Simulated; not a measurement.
# GeCu2S4Cd, r2SCAN: a self-consistent calculation at fixed positions

Program: an electronic-structure code (development build), plane waves with its own PAW datasets. The cell is a known structure type with other elements put in, then strained and with its atoms displaced. It was generated, and needn't be a real material.

## Input

Lengths are in Å, energies in eV and positions fractional. Keys for the starting density, mixing and convergence are left out.

```yaml
crystal:
  lattice:
    - [0.019898, 5.55204, 0.058592]
    - [5.580557, 0.019898, 0.056514]
    - [2.745892, 2.729636, -5.303575]
  atoms:
    - { symbol: Ge, position: [0.499493, 0.503462, 0.99214] }
    - { symbol: Cu, position: [0.25014, 0.758382, 0.504409] }
    - { symbol: Cu, position: [0.737042, 0.253026, 0.518967] }
    - { symbol: S, position: [0.418878, 0.401023, 0.735023] }
    - { symbol: S, position: [0.594327, 0.145128, 0.252882] }
    - { symbol: S, position: [0.87477, 0.861669, 0.729242] }
    - { symbol: S, position: [0.132528, 0.585951, 0.265944] }
    - { symbol: Cd, position: [0.989313, 0.00746, 0.017037] }
kpoints:
  mp_grid: { grid: [4, 4, 4], shift: [0.0, 0.0, 0.0] }
magnetization:
  spin_polarized: false
scf:
  occupations: { method: fermi_dirac, width: 0.052 }
  lower_state_search: "off"
hamiltonian:
  pseudopotentials: { kind: paw }
  xc: r2scan
basis:
  ecutwfc: 500
```

## Result

- Free energy: -29460.6786 eV per cell, -3682.5848 eV per atom (its zero depends on the PAW datasets)
- Energy extrapolated to zero smearing: -29460.6785 eV per cell
- Valence electrons: 96
- k-points at the start of the run: 36
- Spin: not polarised

Electrons near each atom are the smooth valence density's integral over a sphere (radii in Å: Ge 1.40, Cu 1.40, S 1.32, Cd 1.40). The spheres may overlap, only waves up to 11 Å⁻¹ are summed, and the values aren't ionic charges.

| Atom | Electrons |
|---|---|
| Ge 1 | 13.17 |
| Cu 2 | 18.60 |
| Cu 3 | 18.68 |
| S 4 | 5.53 |
| S 5 | 5.46 |
| S 6 | 5.40 |
| S 7 | 5.39 |
| Cd 8 | 18.69 |

Long-wave Fourier components of the smooth valence density, as the integral over the cell of the density times exp(-iG·r), in electrons:

| h k l | d, Å | Re | Im |
|---|---|---|---|
| 0 0 1 | 5.359 | -6.81 | 1.25 |
| 0 1 0 | 4.991 | 3.86 | -0.97 |
| 1 0 0 | 4.972 | 2.27 | 1.22 |
| 0 1 1 | 4.909 | 4.17 | -3.05 |
| 1 0 1 | 4.888 | 2.93 | -1.23 |
| 1 1 1 | 3.949 | -5.59 | 2.24 |
| 1 -1 0 | 3.922 | -5.60 | -1.24 |
| 1 1 0 | 3.224 | 54.2 | 11.7 |
| 1 -1 -1 | 3.166 | 52.0 | -3.88 |
| 1 -1 1 | 3.164 | 53.7 | 12.0 |
| 1 1 2 | 3.136 | 53.0 | -17.1 |
| 0 1 -1 | 3.037 | 3.56 | 1.02 |
| 1 0 -1 | 3.034 | 7.23 | 3.17 |
| 0 1 2 | 2.982 | 2.48 | -3.90 |

This state isn't known to be the ground state.
